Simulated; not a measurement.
# Zr2Mo4, PBE: a self-consistent calculation at fixed positions

Program: an electronic-structure code (development build), plane waves with its own PAW datasets. The cell is a known structure type with other elements put in, at an estimated volume. It was generated, and needn't be a real material.

## Input

Lengths are in Å, energies in eV and positions fractional. Keys for the starting density, mixing and convergence are left out.

```yaml
crystal:
  lattice:
    - [0.0, 3.82144, 3.82144]
    - [3.82144, 0.0, 3.82144]
    - [3.82144, 3.82144, 0.0]
  atoms:
    - { symbol: Zr, position: [0.0, 0.0, 0.0] }
    - { symbol: Zr, position: [0.25, 0.25, 0.25] }
    - { symbol: Mo, position: [0.625, 0.625, 0.625] }
    - { symbol: Mo, position: [0.125, 0.625, 0.625] }
    - { symbol: Mo, position: [0.625, 0.625, 0.125] }
    - { symbol: Mo, position: [0.625, 0.125, 0.625] }
kpoints:
  mp_grid: { grid: [4, 4, 4], shift: [0.0, 0.0, 0.0] }
magnetization:
  spin_polarized: false
scf:
  occupations: { method: methfessel_paxton, width: 0.0192 }
  lower_state_search: "off"
hamiltonian:
  pseudopotentials: { kind: paw }
  xc: pbe
basis:
  ecutwfc: 420
```

## Result

- Free energy: -28192.6806 eV per cell, -4698.7801 eV per atom (its zero depends on the PAW datasets)
- Energy extrapolated to zero smearing: -28192.6806 eV per cell
- Valence electrons: 80
- k-points at the start of the run: 8
- Spin: not polarised

Electrons near each atom are the smooth valence density's integral over a sphere (radii in Å: Zr 1.40, Mo 1.40). The spheres may overlap, only waves up to 11 Å⁻¹ are summed, and the values aren't ionic charges.

| Atom | Electrons |
|---|---|
| Zr 1 | 9.96 |
| Zr 2 | 9.96 |
| Mo 3 | 12.81 |
| Mo 4 | 12.81 |
| Mo 5 | 12.81 |
| Mo 6 | 12.81 |

Long-wave Fourier components of the smooth valence density, as its integral over the cell times exp(-iG·r), in electrons:

| h k l | d, Å | Re | Im |
|---|---|---|---|
| 0 0 1 | 4.413 | -6.40 | 6.40 |
| 0 1 0 | 4.413 | -6.40 | 6.40 |
| 1 0 0 | 4.413 | -6.40 | 6.40 |
| 1 1 1 | 4.413 | -6.40 | -6.40 |
| 0 1 -1 | 2.702 | 10.3 | 0.00 |
| 1 0 -1 | 2.702 | 10.3 | 0.00 |
| 1 1 2 | 2.702 | 10.3 | 0.00 |
| 1 2 1 | 2.702 | 10.3 | 0.00 |
| 1 -1 0 | 2.702 | 10.3 | 0.00 |
| 2 1 1 | 2.702 | 10.3 | 0.00 |
| 0 1 2 | 2.304 | 11.8 | 11.8 |
| 0 2 1 | 2.304 | 11.8 | 11.8 |
| 1 0 2 | 2.304 | 11.8 | 11.8 |
| 1 1 -1 | 2.304 | 11.8 | -11.8 |

This state isn't known to be the ground state.
